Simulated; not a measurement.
# Ca4Au4Pb2, r2SCAN: a self-consistent calculation at fixed positions

Program: an electronic-structure code (development build), plane waves with its own PAW datasets. The cell matches entry 8100914 of the Crystallography Open Database, at 0.987 times its volume per atom.

## Input

Lengths are in Å, energies in eV and positions fractional. Keys for the starting density, mixing and convergence are left out.

```yaml
crystal:
  lattice:
    - [8.001687, 0.0, 0.0]
    - [0.0, 8.001687, 0.0]
    - [0.0, 0.0, 3.808118]
  atoms:
    - { symbol: Ca, position: [0.1733, 0.6733, 0.5] }
    - { symbol: Ca, position: [0.3267, 0.1733, 0.5] }
    - { symbol: Ca, position: [0.8267, 0.3267, 0.5] }
    - { symbol: Ca, position: [0.6733, 0.8267, 0.5] }
    - { symbol: Au, position: [0.62284, 0.12284, 0.0] }
    - { symbol: Au, position: [0.87716, 0.62284, 0.0] }
    - { symbol: Au, position: [0.37716, 0.87716, 0.0] }
    - { symbol: Au, position: [0.12284, 0.37716, 0.0] }
    - { symbol: Pb, position: [0.0, 0.0, 0.0] }
    - { symbol: Pb, position: [0.5, 0.5, 0.0] }
kpoints:
  mp_grid: { grid: [3, 3, 5], shift: [0.5, 0.5, 0.0] }
magnetization:
  spin_polarized: false
scf:
  occupations: { method: fermi_dirac }
  lower_state_search: "off"
hamiltonian:
  pseudopotentials: { kind: paw }
  xc: r2scan
basis:
  ecutwfc: 500
```

## Result

- Free energy: -83789.8943 eV per cell, -8378.9894 eV per atom (its zero depends on the PAW datasets)
- Energy extrapolated to zero smearing: -83789.7895 eV per cell
- Valence electrons: 144
- k-points at the start of the run: 9
- Spin: not polarised

Electrons near each atom are the smooth valence density's integral over a sphere (radii in Å: Ca 1.40, Au 1.40, Pb 1.40). The spheres may overlap, only waves up to 11 Å⁻¹ are summed, and the values aren't ionic charges.

| Atom | Electrons |
|---|---|
| Ca 1 | 8.46 |
| Ca 2 | 8.46 |
| Ca 3 | 8.46 |
| Ca 4 | 8.46 |
| Au 5 | 17.93 |
| Au 6 | 17.93 |
| Au 7 | 17.93 |
| Au 8 | 17.93 |
| Pb 9 | 12.04 |
| Pb 10 | 12.04 |

Long-wave Fourier components of the smooth valence density, as its integral over the cell times exp(-iG·r), in electrons:

| h k l | d, Å | Re | Im |
|---|---|---|---|
| 1 1 0 | 5.658 | -17.9 | 0.00 |
| 1 -1 0 | 5.658 | -17.9 | 0.00 |
| 0 2 0 | 4.001 | 5.11 | 0.00 |
| 2 0 0 | 4.001 | 5.11 | 0.00 |
| 0 0 1 | 3.808 | 48.1 | 0.00 |
| 1 2 0 | 3.579 | 18.9 | 0.00 |
| 1 -2 0 | 3.579 | -18.9 | 0.00 |
| 2 1 0 | 3.579 | -18.9 | 0.00 |
| 2 -1 0 | 3.579 | 18.9 | 0.00 |
| 1 1 1 | 3.159 | -4.39 | 0.00 |
| 1 1 -1 | 3.159 | -4.39 | 0.00 |
| 1 -1 1 | 3.159 | -4.39 | 0.00 |
| 1 -1 -1 | 3.159 | -4.39 | 0.00 |
| 2 2 0 | 2.829 | 21.0 | 0.00 |

This state isn't known to be the ground state.
